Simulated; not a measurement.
# AsLa, r2SCAN: a self-consistent calculation at fixed positions

Program: an electronic-structure code (development build), plane waves with its own PAW datasets. The cell matches entry 9008656 of the Crystallography Open Database, at 0.984 times its volume per atom.

## Input

Lengths are in Å, energies in eV and positions fractional. Keys for the starting density, mixing and convergence are left out.

```yaml
crystal:
  lattice:
    - [0.0, 3.046498, 3.046498]
    - [3.046498, 0.0, 3.046498]
    - [3.046498, 3.046498, 0.0]
  atoms:
    - { symbol: As, position: [0.0, 0.0, 0.0] }
    - { symbol: La, position: [0.5, 0.5, 0.5] }
kpoints:
  mp_grid: { grid: [5, 5, 5], shift: [0.0, 0.0, 0.0] }
magnetization:
  spin_polarized: false
scf:
  occupations: { method: fermi_dirac }
  lower_state_search: "off"
hamiltonian:
  pseudopotentials: { kind: paw }
  xc: r2scan
basis:
  ecutwfc: 500
```

## Result

- Free energy: -11132.8810 eV per cell, -5566.4405 eV per atom (its zero depends on the PAW datasets)
- Energy extrapolated to zero smearing: -11132.8739 eV per cell
- Valence electrons: 26
- k-points at the start of the run: 10
- Spin: not polarised

Electrons near each atom are the smooth valence density's integral over a sphere (radii in Å: As 1.40, La 1.40). The spheres may overlap, only waves up to 11 Å⁻¹ are summed, and the values aren't ionic charges.

| Atom | Electrons |
|---|---|
| As 1 | 14.26 |
| La 2 | 8.17 |

Long-wave Fourier components of the smooth valence density, as its integral over the cell times exp(-iG·r), in electrons:

| h k l | d, Å | Re | Im |
|---|---|---|---|
| 0 0 1 | 3.518 | 6.15 | 0.00 |
| 0 1 0 | 3.518 | 6.15 | 0.00 |
| 1 0 0 | 3.518 | 6.15 | 0.00 |
| 1 1 1 | 3.518 | 6.15 | 0.00 |
| 0 1 1 | 3.046 | 14.3 | 0.00 |
| 1 0 1 | 3.046 | 14.3 | 0.00 |
| 1 1 0 | 3.046 | 14.3 | 0.00 |
| 0 1 -1 | 2.154 | 9.48 | 0.00 |
| 1 0 -1 | 2.154 | 9.48 | 0.00 |
| 1 -1 0 | 2.154 | 9.48 | 0.00 |
| 1 2 1 | 2.154 | 9.48 | 0.00 |
| 2 1 1 | 2.154 | 9.48 | 0.00 |
| 1 1 2 | 2.154 | 9.48 | 0.00 |
| 0 2 1 | 1.837 | 5.45 | 0.00 |

This state isn't known to be the ground state.
